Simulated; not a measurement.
# Ge2Cu2Pr2, a composed functional: a self-consistent calculation at fixed positions

Program: an electronic-structure code (development build), plane waves with its own PAW datasets. The cell is a known structure type with other elements put in, then strained and with its atoms displaced. It was generated, and needn't be a real material.

## Input

Lengths are in Å, energies in eV and positions fractional. Keys for the starting density, mixing and convergence are left out.

```yaml
crystal:
  lattice:
    - [4.293075, -0.026639, 0.020416]
    - [-2.169608, 3.684008, -0.001585]
    - [0.038241, 0.018651, 7.90494]
  atoms:
    - { symbol: Ge, position: [0.305467, 0.656699, 0.735733] }
    - { symbol: Ge, position: [0.688299, 0.328968, 0.225145] }
    - { symbol: Cu, position: [0.340271, 0.681588, 0.24426] }
    - { symbol: Cu, position: [0.643681, 0.353745, 0.752901] }
    - { symbol: Pr, position: [0.978526, 0.975446, 0.969805] }
    - { symbol: Pr, position: [0.989937, 0.005455, 0.492496] }
kpoints:
  mp_grid: { grid: [5, 5, 3], shift: [0.0, 0.0, 0.0] }
magnetization:
  spin_polarized: false
scf:
  occupations: { method: fermi_dirac, width: 0.0111 }
  lower_state_search: "off"
hamiltonian:
  pseudopotentials: { kind: paw }
  xc: { exchange: rpbe, correlation: pbe }
basis:
  ecutwfc: 420
```

## Result

- Free energy: -35753.0111 eV per cell, -5958.8352 eV per atom (its zero depends on the PAW datasets)
- Energy extrapolated to zero smearing: -35753.0067 eV per cell
- Valence electrons: 92
- k-points at the start of the run: 38
- Spin: not polarised

Electrons near each atom are the smooth valence density's integral over a sphere (radii in Å: Ge 1.40, Cu 1.40, Pr 1.40). The spheres may overlap, only waves up to 11 Å⁻¹ are summed, and the values aren't ionic charges.

| Atom | Electrons |
|---|---|
| Ge 1 | 13.16 |
| Ge 2 | 13.09 |
| Cu 3 | 18.63 |
| Cu 4 | 18.72 |
| Pr 5 | 10.43 |
| Pr 6 | 10.43 |

Long-wave Fourier components of the smooth valence density, as its integral over the cell times exp(-iG·r), in electrons:

| h k l | d, Å | Re | Im |
|---|---|---|---|
| 0 0 1 | 7.905 | 1.68 | 1.71 |
| 0 0 2 | 3.952 | -38.9 | -2.35 |
| 1 -1 0 | 3.726 | -11.5 | -1.13 |
| 1 0 0 | 3.686 | -11.8 | 0.34 |
| 0 1 0 | 3.670 | -13.1 | 2.18 |
| 1 -1 1 | 3.378 | 10.6 | 3.22 |
| 1 -1 -1 | 3.363 | -12.4 | -8.36 |
| 1 0 1 | 3.354 | -6.76 | 2.58 |
| 0 1 1 | 3.335 | 7.42 | -3.57 |
| 1 0 -1 | 3.327 | 4.95 | 2.58 |
| 0 1 -1 | 3.323 | -9.07 | 2.11 |
| 1 -1 2 | 2.719 | 31.4 | 7.04 |
| 1 0 2 | 2.710 | 30.9 | 6.10 |
| 1 -1 -2 | 2.703 | 30.3 | -3.66 |

This state isn't known to be the ground state.
